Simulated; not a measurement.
# Se2Cu3Cl2O6, r2SCAN: a self-consistent calculation at fixed positions

Program: an electronic-structure code (development build), plane waves with its own PAW datasets. The cell is strained, with displaced atoms. It was generated, and needn't be a real material.

## Input

Lengths are in Å, energies in eV and positions fractional. Keys for the starting density, mixing and convergence are left out.

```yaml
crystal:
  lattice:
    - [4.23981, 3.146765, -0.153344]
    - [4.207926, -3.100946, -0.049432]
    - [2.641517, 0.132358, -7.555891]
  atoms:
    - { symbol: Se, position: [0.82786, 0.829216, 0.757341] }
    - { symbol: Se, position: [0.148489, 0.189992, 0.26094] }
    - { symbol: Cu, position: [0.995122, 0.011911, 0.987761] }
    - { symbol: Cu, position: [0.434543, 0.432835, 0.81405] }
    - { symbol: Cu, position: [0.544378, 0.548407, 0.209663] }
    - { symbol: Cl, position: [0.296988, 0.300074, 0.60336] }
    - { symbol: Cl, position: [0.722876, 0.702816, 0.375685] }
    - { symbol: O, position: [0.684981, 0.10713, 0.848803] }
    - { symbol: O, position: [0.867082, 0.275069, 0.138107] }
    - { symbol: O, position: [0.303252, 0.88312, 0.117486] }
    - { symbol: O, position: [0.122651, 0.743726, 0.83916] }
    - { symbol: O, position: [0.345981, 0.320478, 0.11961] }
    - { symbol: O, position: [0.653822, 0.644938, 0.864643] }
kpoints:
  mp_grid: { grid: [4, 4, 3], shift: [0.5, 0.5, 0.5] }
magnetization:
  spin_polarized: false
scf:
  occupations: { method: fermi_dirac }
  lower_state_search: "off"
hamiltonian:
  pseudopotentials: { kind: paw }
  xc: r2scan
basis:
  ecutwfc: 500
```

## Result

- Free energy: -36418.2810 eV per cell, -2801.4062 eV per atom (its zero depends on the PAW datasets)
- Energy extrapolated to zero smearing: -36418.2017 eV per cell
- Valence electrons: 139
- k-points at the start of the run: 24
- Spin: not polarised

Electrons near each atom are the smooth valence density's integral over a sphere (radii in Å: Se 1.40, Cu 1.40, Cl 1.28, O 0.95). The spheres may overlap, only waves up to 11 Å⁻¹ are summed, and the values aren't ionic charges.

| Atom | Electrons |
|---|---|
| Se 1 | 17.87 |
| Se 2 | 16.69 |
| Cu 3 | 18.77 |
| Cu 4 | 18.88 |
| Cu 5 | 18.69 |
| Cl 6 | 6.19 |
| Cl 7 | 6.20 |
| O 8 | 5.88 |
| O 9 | 5.69 |
| O 10 | 5.58 |
| O 11 | 5.79 |
| O 12 | 6.12 |
| O 13 | 6.18 |

Long-wave Fourier components of the smooth valence density, as its integral over the cell times exp(-iG·r), in electrons:

| h k l | d, Å | Re | Im |
|---|---|---|---|
| 0 0 1 | 7.487 | 41.9 | 1.65 |
| 0 1 0 | 4.904 | -5.12 | -3.97 |
| 1 0 0 | 4.898 | -5.72 | -0.24 |
| 1 0 1 | 4.651 | -6.32 | 0.58 |
| 0 1 1 | 4.522 | -5.62 | 2.98 |
| 1 1 1 | 4.152 | -17.2 | 0.34 |
| 1 1 0 | 3.954 | 24.5 | 2.33 |
| 0 1 -1 | 3.781 | 23.6 | -5.69 |
| 0 0 2 | 3.744 | -35.9 | 8.12 |
| 1 0 -1 | 3.706 | 16.6 | -0.69 |
| 1 0 2 | 3.401 | 12.6 | -1.85 |
| 1 1 2 | 3.377 | -8.35 | -0.44 |
| 0 1 2 | 3.299 | 15.8 | -1.98 |
| 1 -1 0 | 3.123 | 66.6 | 2.54 |

This state isn't known to be the ground state.
